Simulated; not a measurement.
# Tm2B4Co6, PBE: a self-consistent calculation at fixed positions

Program: an electronic-structure code (development build), plane waves with its own PAW datasets. The cell is disordered. It was generated, and needn't be a real material.

## Input

Lengths are in Å, energies in eV and positions fractional. Keys for the starting density, mixing and convergence are left out.

```yaml
crystal:
  lattice:
    - [4.940031, -0.141338, 0.643651]
    - [-0.516279, 5.42568, -0.937117]
    - [0.087015, 0.537077, 5.190866]
  atoms:
    - { symbol: Tm, position: [0.060796, 0.389225, 0.768223] }
    - { symbol: Tm, position: [0.066773, 0.831693, 0.132716] }
    - { symbol: B, position: [0.786611, 0.966088, 0.507817] }
    - { symbol: B, position: [0.462281, 0.110952, 0.204351] }
    - { symbol: B, position: [0.837873, 0.252732, 0.179767] }
    - { symbol: B, position: [0.068883, 0.955283, 0.66792] }
    - { symbol: Co, position: [0.465125, 0.729942, 0.703034] }
    - { symbol: Co, position: [0.279408, 0.409851, 0.268263] }
    - { symbol: Co, position: [0.535605, 0.778075, 0.273573] }
    - { symbol: Co, position: [0.45442, 0.125166, 0.616788] }
    - { symbol: Co, position: [0.717932, 0.015095, 0.898721] }
    - { symbol: Co, position: [0.757816, 0.517373, 0.446351] }
kpoints:
  mp_grid: { grid: [4, 4, 4], shift: [0.0, 0.5, 0.0] }
magnetization:
  spin_polarized: false
scf:
  occupations: { method: fermi_dirac }
  lower_state_search: "off"
hamiltonian:
  pseudopotentials: { kind: paw }
  xc: pbe
basis:
  ecutwfc: 420
```

## Result

- Free energy: -57198.7648 eV per cell, -4766.5637 eV per atom (its zero depends on the PAW datasets)
- Energy extrapolated to zero smearing: -57198.2600 eV per cell
- Valence electrons: 160
- k-points at the start of the run: 32
- Spin: not polarised

Electrons near each atom are the smooth valence density's integral over a sphere (radii in Å: Tm 1.40, B 1.15, Co 1.39). The spheres may overlap, only waves up to 11 Å⁻¹ are summed, and the values aren't ionic charges.

| Atom | Electrons |
|---|---|
| Tm 1 | 21.33 |
| Tm 2 | 21.34 |
| B 3 | 3.29 |
| B 4 | 3.10 |
| B 5 | 2.92 |
| B 6 | 2.97 |
| Co 7 | 17.22 |
| Co 8 | 16.85 |
| Co 9 | 17.53 |
| Co 10 | 17.34 |
| Co 11 | 17.85 |
| Co 12 | 17.09 |

Long-wave Fourier components of the smooth valence density, as the integral over the cell of the density times exp(-iG·r), in electrons:

| h k l | d, Å | Re | Im |
|---|---|---|---|
| 0 1 0 | 5.467 | -0.43 | 13.3 |
| 0 0 1 | 5.160 | -8.04 | 1.38 |
| 1 0 0 | 4.889 | -11.4 | -1.82 |
| 1 -1 0 | 3.914 | -8.26 | 23.3 |
| 0 1 -1 | 3.850 | 0.11 | -0.48 |
| 1 0 1 | 3.813 | 19.0 | -4.89 |
| 0 1 1 | 3.662 | 40.4 | 14.2 |
| 1 1 0 | 3.423 | -21.9 | -0.01 |
| 1 -1 1 | 3.358 | -22.7 | -9.39 |
| 1 0 -1 | 3.333 | 29.1 | -1.97 |
| 1 1 1 | 2.938 | 22.8 | 8.67 |
| 1 -1 -1 | 2.924 | 17.7 | 35.5 |
| 1 1 -1 | 2.774 | 7.47 | 40.5 |
| 0 2 0 | 2.734 | 1.82 | 22.7 |

This state isn't known to be the ground state. Spin polarisation was switched off, and a magnetic state may lie much lower.
